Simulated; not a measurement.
# Li4Cl8Cr2, r2SCAN: a self-consistent calculation at fixed positions

Program: an electronic-structure code (development build), plane waves with its own PAW datasets. The cell is a crystal's, with a point defect. It was generated, and needn't be a real material.

## Input

Lengths are in Å, energies in eV and positions fractional. Keys for the starting density, mixing and convergence are left out.

```yaml
crystal:
  lattice:
    - [-7.590436, -0.190719, -0.005925]
    - [3.38069, -3.608913, 5.152231]
    - [-3.372596, 3.707144, 5.219611]
  atoms:
    - { symbol: Li, position: [0.7504, 0.815256, 0.815525] }
    - { symbol: Li, position: [0.253591, 0.184847, 0.192593] }
    - { symbol: Li, position: [0.001928, 0.500601, 0.499809] }
    - { symbol: Li, position: [0.499146, 0.498975, 0.501413] }
    - { symbol: Cl, position: [0.498501, 0.999742, 0.501592] }
    - { symbol: Cr, position: [0.998832, 0.498799, 0.009751] }
    - { symbol: Cl, position: [0.999305, 0.262458, 0.751946] }
    - { symbol: Cl, position: [0.509902, 0.75968, 0.254515] }
    - { symbol: Cl, position: [0.005815, 0.743697, 0.247322] }
    - { symbol: Cl, position: [0.493545, 0.256992, 0.738113] }
    - { symbol: Cl, position: [0.989962, 0.260455, 0.25442] }
    - { symbol: Cl, position: [0.486983, 0.248047, 0.264283] }
    - { symbol: Cr, position: [0.00537, 0.732895, 0.746802] }
    - { symbol: Cl, position: [0.494627, 0.753094, 0.741938] }
kpoints:
  mp_grid: { grid: [3, 3, 3], shift: [0.0, 0.5, 0.0] }
magnetization:
  spin_polarized: false
scf:
  occupations: { method: fermi_dirac }
  lower_state_search: "off"
hamiltonian:
  pseudopotentials: { kind: paw }
  xc: r2scan
total_charge: 2
basis:
  ecutwfc: 500
```

## Result

- Free energy: -16266.8222 eV per cell, -1161.9159 eV per atom (its zero depends on the PAW datasets)
- Energy extrapolated to zero smearing: -16266.6287 eV per cell
- Valence electrons: 94
- k-points at the start of the run: 14
- Spin: not polarised

Electrons near each atom are the smooth valence density's integral over a sphere (radii in Å: Li 1.40, Cl 1.28, Cr 1.40). The spheres may overlap, only waves up to 11 Å⁻¹ are summed, and the values aren't ionic charges.

| Atom | Electrons |
|---|---|
| Li 1 | 2.97 |
| Li 2 | 3.31 |
| Li 3 | 2.62 |
| Li 4 | 2.65 |
| Cl 5 | 5.95 |
| Cr 6 | 12.78 |
| Cl 7 | 6.12 |
| Cl 8 | 6.05 |
| Cl 9 | 6.13 |
| Cl 10 | 6.06 |
| Cl 11 | 6.23 |
| Cl 12 | 6.17 |
| Cr 13 | 12.74 |
| Cl 14 | 6.13 |

Long-wave Fourier components of the smooth valence density, as its integral over the cell times exp(-iG·r), in electrons:

| h k l | d, Å | Re | Im |
|---|---|---|---|
| 0 0 1 | 6.124 | 1.88 | 5.47 |
| 1 0 1 | 6.092 | 15.6 | 5.81 |
| 1 -1 0 | 6.087 | -16.5 | -6.22 |
| 0 1 0 | 6.013 | -11.6 | 6.08 |
| 1 0 0 | 5.706 | 12.7 | -0.85 |
| 0 1 1 | 5.185 | -21.5 | -0.49 |
| 1 -1 1 | 4.978 | -0.51 | -0.19 |
| 1 -1 -1 | 3.865 | -9.29 | 1.11 |
| 1 1 1 | 3.811 | -15.1 | 0.21 |
| 2 -1 1 | 3.761 | -8.69 | 0.02 |
| 0 1 -1 | 3.741 | -0.56 | 1.27 |
| 1 0 2 | 3.615 | -3.02 | -0.21 |
| 1 -2 0 | 3.567 | 3.25 | 2.92 |
| 2 -1 0 | 3.376 | -16.0 | -5.72 |

This state isn't known to be the ground state.
